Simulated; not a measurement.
# K2LiAlF6, r2SCAN: a self-consistent calculation at fixed positions

Program: an electronic-structure code (development build), plane waves with its own PAW datasets. The cell is strained, with displaced atoms. It was generated, and needn't be a real material.

## Input

Lengths are in Å, energies in eV and positions fractional. Keys for the starting density, mixing and convergence are left out.

```yaml
crystal:
  lattice:
    - [-0.038657, 3.910008, 3.925548]
    - [3.778642, 0.021719, 3.865172]
    - [3.798776, 3.869766, 0.001585]
  atoms:
    - { symbol: K, position: [0.229481, 0.285921, 0.229242] }
    - { symbol: K, position: [0.783301, 0.709347, 0.781618] }
    - { symbol: Li, position: [0.530917, 0.472134, 0.462709] }
    - { symbol: Al, position: [0.001999, 0.997274, 0.013339] }
    - { symbol: F, position: [0.812609, 0.249104, 0.218409] }
    - { symbol: F, position: [0.231971, 0.778412, 0.198292] }
    - { symbol: F, position: [0.263514, 0.722486, 0.751469] }
    - { symbol: F, position: [0.769045, 0.218096, 0.807148] }
    - { symbol: F, position: [0.203925, 0.237136, 0.750355] }
    - { symbol: F, position: [0.775058, 0.795703, 0.218896] }
kpoints:
  mp_grid: { grid: [4, 4, 4], shift: [0.5, 0.0, 0.0] }
magnetization:
  spin_polarized: false
scf:
  occupations: { method: fermi_dirac }
  lower_state_search: "off"
hamiltonian:
  pseudopotentials: { kind: paw }
  xc: r2scan
basis:
  ecutwfc: 500
```

## Result

- Free energy: -8705.0082 eV per cell, -870.5008 eV per atom (its zero depends on the PAW datasets)
- Energy extrapolated to zero smearing: -8705.0082 eV per cell
- Valence electrons: 66
- k-points at the start of the run: 32
- Spin: not polarised

Electrons near each atom are the smooth valence density's integral over a sphere (radii in Å: K 1.40, Li 1.40, Al 1.40, F 0.96). The spheres may overlap, only waves up to 11 Å⁻¹ are summed, and the values aren't ionic charges.

| Atom | Electrons |
|---|---|
| K 1 | 7.93 |
| K 2 | 7.93 |
| Li 3 | 3.28 |
| Al 4 | 6.43 |
| F 5 | 6.86 |
| F 6 | 6.88 |
| F 7 | 6.77 |
| F 8 | 6.85 |
| F 9 | 6.84 |
| F 10 | 6.86 |

Long-wave Fourier components of the smooth valence density, as its integral over the cell times exp(-iG·r), in electrons:

| h k l | d, Å | Re | Im |
|---|---|---|---|
| 1 0 0 | 4.511 | 7.54 | -0.01 |
| 1 1 1 | 4.450 | 3.39 | -0.11 |
| 0 0 1 | 4.449 | 8.08 | -0.41 |
| 0 1 0 | 4.418 | -0.47 | -0.70 |
| 1 1 0 | 3.894 | 3.54 | -1.00 |
| 1 0 1 | 3.879 | 4.59 | 1.29 |
| 0 1 1 | 3.808 | 2.86 | -1.44 |
| 2 1 1 | 2.770 | 1.87 | -4.87 |
| 1 0 -1 | 2.743 | 1.78 | 3.07 |
| 0 1 -1 | 2.726 | 1.84 | 2.04 |
| 1 -1 0 | 2.724 | 0.72 | 4.21 |
| 1 1 2 | 2.711 | 1.73 | 1.27 |
| 1 2 1 | 2.702 | 1.90 | 0.31 |
| 2 1 0 | 2.364 | -4.11 | -1.10 |

This state isn't known to be the ground state.
